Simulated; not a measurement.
# Si2Ir3Dy, r2SCAN: a self-consistent calculation at fixed positions

Program: an electronic-structure code (development build), plane waves with its own PAW datasets. The cell is a known structure type with other elements put in, then strained and with its atoms displaced. It was generated, and needn't be a real material.

## Input

Lengths are in Å, energies in eV and positions fractional. Keys for the starting density, mixing and convergence are left out.

```yaml
crystal:
  lattice:
    - [5.776047, 0.005715, 0.050416]
    - [2.883069, -4.987323, 0.038008]
    - [0.04045, 0.008531, -3.298872]
  atoms:
    - { symbol: Si, position: [0.310343, 0.388621, 0.019631] }
    - { symbol: Si, position: [0.680305, 0.66421, 0.954923] }
    - { symbol: Ir, position: [0.506429, 0.49754, 0.477545] }
    - { symbol: Ir, position: [0.007817, 0.488614, 0.532248] }
    - { symbol: Ir, position: [0.510479, 0.005072, 0.503685] }
    - { symbol: Dy, position: [0.992745, 0.988526, 0.995396] }
kpoints:
  mp_grid: { grid: [4, 4, 6], shift: [0.0, 0.0, 0.0] }
magnetization:
  spin_polarized: false
scf:
  occupations: { method: gaussian, width: 0.1147 }
hamiltonian:
  pseudopotentials: { kind: paw }
  xc: r2scan
basis:
  ecutwfc: 500
```

## Result

- Free energy: -47741.4575 eV per cell, -7956.9096 eV per atom (its zero depends on the PAW datasets)
- Energy extrapolated to zero smearing: -47741.3937 eV per cell
- Valence electrons: 79
- k-points at the start of the run: 52
- Spin: not polarised

Electrons near each atom are the smooth valence density's integral over a sphere (radii in Å: Si 1.40, Ir 1.40, Dy 1.40). The spheres may overlap, only waves up to 11 Å⁻¹ are summed, and the values aren't ionic charges.

| Atom | Electrons |
|---|---|
| Si 1 | 4.76 |
| Si 2 | 4.67 |
| Ir 3 | 16.51 |
| Ir 4 | 16.59 |
| Ir 5 | 16.24 |
| Dy 6 | 17.81 |

Long-wave Fourier components of the smooth valence density, as its integral over the cell times exp(-iG·r), in electrons:

| h k l | d, Å | Re | Im |
|---|---|---|---|
| 1 0 0 | 5.003 | 0.50 | 1.49 |
| 1 1 0 | 4.995 | 0.25 | 2.94 |
| 0 1 0 | 4.990 | -0.67 | 0.08 |
| 0 0 1 | 3.299 | -16.2 | 1.57 |
| 2 1 0 | 2.888 | 4.04 | 1.11 |
| 1 -1 0 | 2.885 | 4.32 | 1.06 |
| 1 2 0 | 2.880 | 4.06 | 3.92 |
| 1 0 1 | 2.761 | 20.2 | 3.22 |
| 0 1 -1 | 2.759 | 19.8 | 2.12 |
| 1 1 1 | 2.753 | 20.3 | -2.14 |
| 1 1 -1 | 2.752 | 19.7 | 4.25 |
| 1 0 -1 | 2.747 | 20.5 | -3.27 |
| 0 1 1 | 2.745 | 19.4 | 1.99 |
| 2 0 0 | 2.502 | 34.3 | -1.57 |

This state isn't known to be the ground state.
